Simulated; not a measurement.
# Si2Ge2, revPBE: a self-consistent calculation at fixed positions

Program: an electronic-structure code (development build), plane waves with its own PAW datasets. The cell is a slab in vacuum. It was generated, and needn't be a real material.

## Input

Lengths are in Å, energies in eV and positions fractional. Keys for the starting density, mixing and convergence are left out.

```yaml
crystal:
  lattice:
    - [3.633683, 0.0, 0.0]
    - [-1.866128, -3.123317, 0.0]
    - [0.0, 0.0, 20.42790904]
  atoms:
    - { symbol: Si, position: [0.87953, 0.13126, 0.41609741] }
    - { symbol: Si, position: [0.548361, 0.541018, 0.55862025] }
    - { symbol: Ge, position: [0.550193, 0.439975, 0.43935422] }
    - { symbol: Ge, position: [0.23614, 0.780604, 0.58390259] }
kpoints:
  mp_grid: { grid: [6, 6, 1], shift: [0.5, 0.0, 0.0] }
magnetization:
  spin_polarized: false
scf:
  occupations: { method: fermi_dirac }
  lower_state_search: "off"
hamiltonian:
  pseudopotentials: { kind: paw }
  xc: revpbe
efield:
  axis: 3
  dipole_correction: true
  amplitude: 0.151
basis:
  ecutwfc: 420
```

## Result

- Free energy: -9868.1597 eV per cell, -2467.0399 eV per atom (its zero depends on the PAW datasets)
- Energy extrapolated to zero smearing: -9868.1415 eV per cell
- Valence electrons: 36
- k-points at the start of the run: 18
- Spin: not polarised

Electrons near each atom are the smooth valence density's integral over a sphere (radii in Å: Si 1.40, Ge 1.40). The spheres may overlap, only waves up to 11 Å⁻¹ are summed, and the values aren't ionic charges.

| Atom | Electrons |
|---|---|
| Si 1 | 3.95 |
| Si 2 | 4.31 |
| Ge 3 | 13.73 |
| Ge 4 | 13.65 |

Long-wave Fourier components of the smooth valence density, as the integral over the cell of the density times exp(-iG·r), in electrons:

| h k l | d, Å | Re | Im |
|---|---|---|---|
| 0 0 1 | 20.428 | -31.8 | 1.25 |
| 0 0 2 | 10.214 | 20.8 | -1.69 |
| 0 0 3 | 6.809 | -6.53 | 0.83 |
| 0 0 4 | 5.107 | -6.66 | 1.33 |
| 0 0 5 | 4.086 | 15.8 | -4.20 |
| 0 0 6 | 3.405 | -19.6 | 6.84 |
| 1 -1 0 | 3.162 | -0.67 | -7.90 |
| 1 -1 1 | 3.125 | -0.35 | 0.01 |
| 1 -1 -1 | 3.125 | 0.41 | 14.4 |
| 0 1 0 | 3.123 | -7.71 | 5.51 |
| 1 0 0 | 3.119 | -8.89 | -5.62 |
| 0 1 1 | 3.087 | 0.50 | -0.99 |
| 0 1 -1 | 3.087 | 14.1 | -8.08 |
| 1 0 1 | 3.084 | 14.7 | 7.71 |

This state isn't known to be the ground state.
